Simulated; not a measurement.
# Sr2Se2, r2SCAN: a self-consistent calculation at fixed positions

Program: an electronic-structure code (development build), plane waves with its own PAW datasets. The cell is strained, with displaced atoms. It was generated, and needn't be a real material.

## Input

Lengths are in Å, energies in eV and positions fractional. Keys for the starting density, mixing and convergence are left out.

```yaml
crystal:
  lattice:
    - [-3.148186, -0.005854, 3.134939]
    - [3.141181, 0.006275, 3.127935]
    - [0.012129, 6.260934, 0.000421]
  atoms:
    - { symbol: Sr, position: [0.015899, 0.959449, 0.961371] }
    - { symbol: Sr, position: [0.496447, 0.52485, 0.517155] }
    - { symbol: Se, position: [0.987127, 0.996897, 0.406885] }
    - { symbol: Se, position: [0.52375, 0.484448, 0.061801] }
kpoints:
  mp_grid: { grid: [4, 4, 3], shift: [0.0, 0.5, 0.0] }
magnetization:
  spin_polarized: false
scf:
  occupations: { method: cold, width: 0.0171 }
  lower_state_search: "off"
hamiltonian:
  pseudopotentials: { kind: paw }
  xc: r2scan
basis:
  ecutwfc: 500
```

## Result

- Free energy: -18074.7316 eV per cell, -4518.6829 eV per atom (its zero depends on the PAW datasets)
- Energy extrapolated to zero smearing: -18074.7316 eV per cell
- Valence electrons: 52
- k-points at the start of the run: 24
- Spin: not polarised

Electrons near each atom are the smooth valence density's integral over a sphere (radii in Å: Sr 1.40, Se 1.40). The spheres may overlap, only waves up to 11 Å⁻¹ are summed, and the values aren't ionic charges.

| Atom | Electrons |
|---|---|
| Sr 1 | 8.03 |
| Sr 2 | 8.01 |
| Se 3 | 15.11 |
| Se 4 | 15.10 |

Long-wave Fourier components of the smooth valence density, as the integral over the cell of the density times exp(-iG·r), in electrons:

| h k l | d, Å | Re | Im |
|---|---|---|---|
| 0 0 1 | 6.261 | 1.17 | -11.0 |
| 1 0 0 | 4.443 | 0.08 | 2.27 |
| 0 1 0 | 4.433 | -0.07 | 1.65 |
| 1 0 -1 | 3.628 | -11.8 | 1.87 |
| 0 1 1 | 3.623 | -11.5 | -2.25 |
| 1 0 1 | 3.619 | -9.10 | -0.98 |
| 0 1 -1 | 3.613 | -10.0 | 0.64 |
| 1 -1 0 | 3.145 | 31.7 | -2.90 |
| 1 1 0 | 3.131 | 32.1 | 0.65 |
| 0 0 2 | 3.130 | 21.6 | 3.74 |
| 1 -1 -1 | 2.814 | 0.72 | 3.00 |
| 1 -1 1 | 2.806 | 0.06 | -13.1 |
| 1 1 1 | 2.801 | 1.15 | -8.28 |
| 1 1 -1 | 2.800 | 0.59 | 7.90 |

This state isn't known to be the ground state.
